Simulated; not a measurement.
# U2Na2O8, r2SCAN +U: a self-consistent calculation at fixed positions

Program: an electronic-structure code (development build), plane waves with its own PAW datasets. The cell matches entry 9001846 of the Crystallography Open Database, at 1.000 times its volume per atom.

## Input

Lengths are in Å, energies in eV and positions fractional. Keys for the starting density, mixing and convergence are left out.

```yaml
crystal:
  lattice:
    - [1.977, -1.14142, 11.77334]
    - [-1.977, 1.14142, 5.88667]
    - [1.977, 3.42426, 0.0]
  atoms:
    - { symbol: U, position: [0.0, 0.0, 0.0], spin: 2.39 }
    - { symbol: U, position: [0.5, 0.0, 0.5], spin: 2.39 }
    - { symbol: Na, position: [0.0, 0.5, 0.5], spin: 0.6 }
    - { symbol: Na, position: [0.5, 0.5, 0.0], spin: 0.6 }
    - { symbol: O, position: [0.1069, 0.1069, 0.0], spin: 0.6 }
    - { symbol: O, position: [0.6069, 0.1069, 0.5], spin: 0.6 }
    - { symbol: O, position: [0.3931, 0.8931, 0.5], spin: 0.6 }
    - { symbol: O, position: [0.8931, 0.8931, 0.0], spin: 0.6 }
    - { symbol: O, position: [0.3488, 0.3488, 0.0], spin: 0.6 }
    - { symbol: O, position: [0.8488, 0.3488, 0.5], spin: 0.6 }
    - { symbol: O, position: [0.1512, 0.6512, 0.5], spin: 0.6 }
    - { symbol: O, position: [0.6512, 0.6512, 0.0], spin: 0.6 }
kpoints:
  mp_grid: { grid: [3, 5, 5], shift: [0.0, 0.5, 0.0] }
magnetization:
  spin_polarized: true
scf:
  occupations: { method: fermi_dirac }
  lower_state_search: "off"
hamiltonian:
  pseudopotentials: { kind: paw }
  xc: r2scan
  hubbard: { projectors: atomic, sites: [{ species: U, l: f, u_eff: 7.23 }] }
basis:
  ecutwfc: 500
```

## Result

- Free energy: -35720.2122 eV per cell, -2976.6843 eV per atom (its zero depends on the PAW datasets)
- Valence electrons: 94
- Spin: collinear
- Total spin moment of the cell: about 0.6 μB

Electrons near each atom are the smooth valence density's integral over a sphere (radii in Å: U 1.40, Na 1.40, O 0.95). The spheres may overlap, only waves up to 11 Å⁻¹ are summed, and the values aren't ionic charges. The spin moments are the program's own, from other spheres that don't overlap.

| Atom | Electrons | Spin moment, μB |
|---|---|---|
| U 1 | 11.52 | -0.01 |
| U 2 | 11.52 | -0.01 |
| Na 3 | 8.27 | 0.00 |
| Na 4 | 8.27 | 0.00 |
| O 5 | 5.77 | 0.01 |
| O 6 | 5.77 | 0.01 |
| O 7 | 5.77 | 0.01 |
| O 8 | 5.77 | 0.01 |
| O 9 | 5.70 | 0.15 |
| O 10 | 5.70 | 0.15 |
| O 11 | 5.70 | 0.15 |
| O 12 | 5.70 | 0.15 |

Long-wave Fourier components of the smooth valence density, as the integral over the cell of the density times exp(-iG·r), in electrons:

| h k l | d, Å | Re | Im |
|---|---|---|---|
| 2 1 0 | 5.887 | 16.5 | 0.00 |
| 0 1 0 | 3.362 | 2.48 | 0.00 |
| 1 0 1 | 3.362 | 2.48 | 0.00 |
| 1 0 -1 | 3.362 | 2.48 | 0.00 |
| 2 0 0 | 3.193 | 23.5 | 0.00 |
| 1 1 1 | 3.193 | 23.5 | 0.00 |
| 1 1 -1 | 3.193 | 23.5 | 0.00 |
| 4 2 0 | 2.943 | 26.7 | 0.00 |
| 2 2 0 | 2.706 | -6.77 | 0.00 |
| 3 1 -1 | 2.706 | -6.77 | 0.00 |
| 3 1 1 | 2.706 | -6.77 | 0.00 |
| 4 1 0 | 2.458 | -20.8 | 0.00 |
| 3 2 -1 | 2.458 | -20.8 | 0.00 |
| 3 2 1 | 2.458 | -20.8 | 0.00 |

This state isn't known to be the ground state. An open f shell has many self-consistent states, and a run often ends in a higher one.
